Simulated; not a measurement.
# B4Mo4Co4, r2SCAN: a self-consistent calculation at fixed positions

Program: an electronic-structure code (development build), plane waves with its own PAW datasets. The cell is strained, with displaced atoms. It was generated, and needn't be a real material.

## Input

Lengths are in Å, energies in eV and positions fractional. Keys for the starting density, mixing and convergence are left out.

```yaml
crystal:
  lattice:
    - [5.743502, -0.01953, 0.01981]
    - [-0.011009, 3.22565, -0.010216]
    - [0.02284, -0.020894, 6.657308]
  atoms:
    - { symbol: B, position: [0.764149, 0.31876, 0.597477] }
    - { symbol: B, position: [0.747469, 0.741689, 0.07105] }
    - { symbol: B, position: [0.251892, 0.294353, 0.905442] }
    - { symbol: B, position: [0.222142, 0.708878, 0.417438] }
    - { symbol: Mo, position: [0.018434, 0.256958, 0.18139] }
    - { symbol: Mo, position: [0.468738, 0.722804, 0.678108] }
    - { symbol: Mo, position: [0.530237, 0.268568, 0.342798] }
    - { symbol: Mo, position: [0.973403, 0.766219, 0.841329] }
    - { symbol: Co, position: [0.159391, 0.230317, 0.553041] }
    - { symbol: Co, position: [0.403622, 0.789249, 0.086194] }
    - { symbol: Co, position: [0.680712, 0.256216, 0.915785] }
    - { symbol: Co, position: [0.838619, 0.701547, 0.445414] }
kpoints:
  mp_grid: { grid: [3, 6, 3], shift: [0.0, 0.0, 0.0] }
magnetization:
  spin_polarized: false
scf:
  occupations: { method: tetrahedron }
  lower_state_search: "off"
hamiltonian:
  pseudopotentials: { kind: paw }
  xc: r2scan
basis:
  ecutwfc: 500
```

## Result

- Free energy: -41022.6499 eV per cell, -3418.5542 eV per atom (its zero depends on the PAW datasets)
- Valence electrons: 136
- k-points at the start of the run: 28
- Spin: not polarised

Electrons near each atom are the smooth valence density's integral over a sphere (radii in Å: B 1.15, Mo 1.40, Co 1.39). The spheres may overlap, only waves up to 11 Å⁻¹ are summed, and the values aren't ionic charges.

| Atom | Electrons |
|---|---|
| B 1 | 3.69 |
| B 2 | 3.48 |
| B 3 | 2.97 |
| B 4 | 3.39 |
| Mo 5 | 12.90 |
| Mo 6 | 13.02 |
| Mo 7 | 13.04 |
| Mo 8 | 13.15 |
| Co 9 | 17.82 |
| Co 10 | 17.40 |
| Co 11 | 17.91 |
| Co 12 | 17.93 |

Long-wave Fourier components of the smooth valence density, as the integral over the cell of the density times exp(-iG·r), in electrons:

| h k l | d, Å | Re | Im |
|---|---|---|---|
| 0 0 1 | 6.657 | -2.87 | 0.17 |
| 1 0 0 | 5.743 | -1.97 | 5.92 |
| 1 0 1 | 4.363 | -12.9 | 6.34 |
| 1 0 -1 | 4.334 | -8.92 | 3.20 |
| 0 0 2 | 3.329 | 19.0 | 2.59 |
| 0 1 0 | 3.225 | -3.21 | -0.79 |
| 0 1 -1 | 2.910 | 8.67 | 1.82 |
| 0 1 1 | 2.896 | 3.45 | 2.05 |
| 1 0 2 | 2.888 | -26.0 | 7.41 |
| 2 0 0 | 2.872 | 8.26 | 2.58 |
| 1 0 -2 | 2.871 | 31.4 | -1.98 |
| 1 -1 0 | 2.821 | 0.69 | -1.38 |
| 1 1 0 | 2.804 | -2.78 | -11.1 |
| 2 0 1 | 2.643 | 15.9 | -3.54 |

This state isn't known to be the ground state. Spin polarisation was switched off, and a magnetic state may lie much lower.
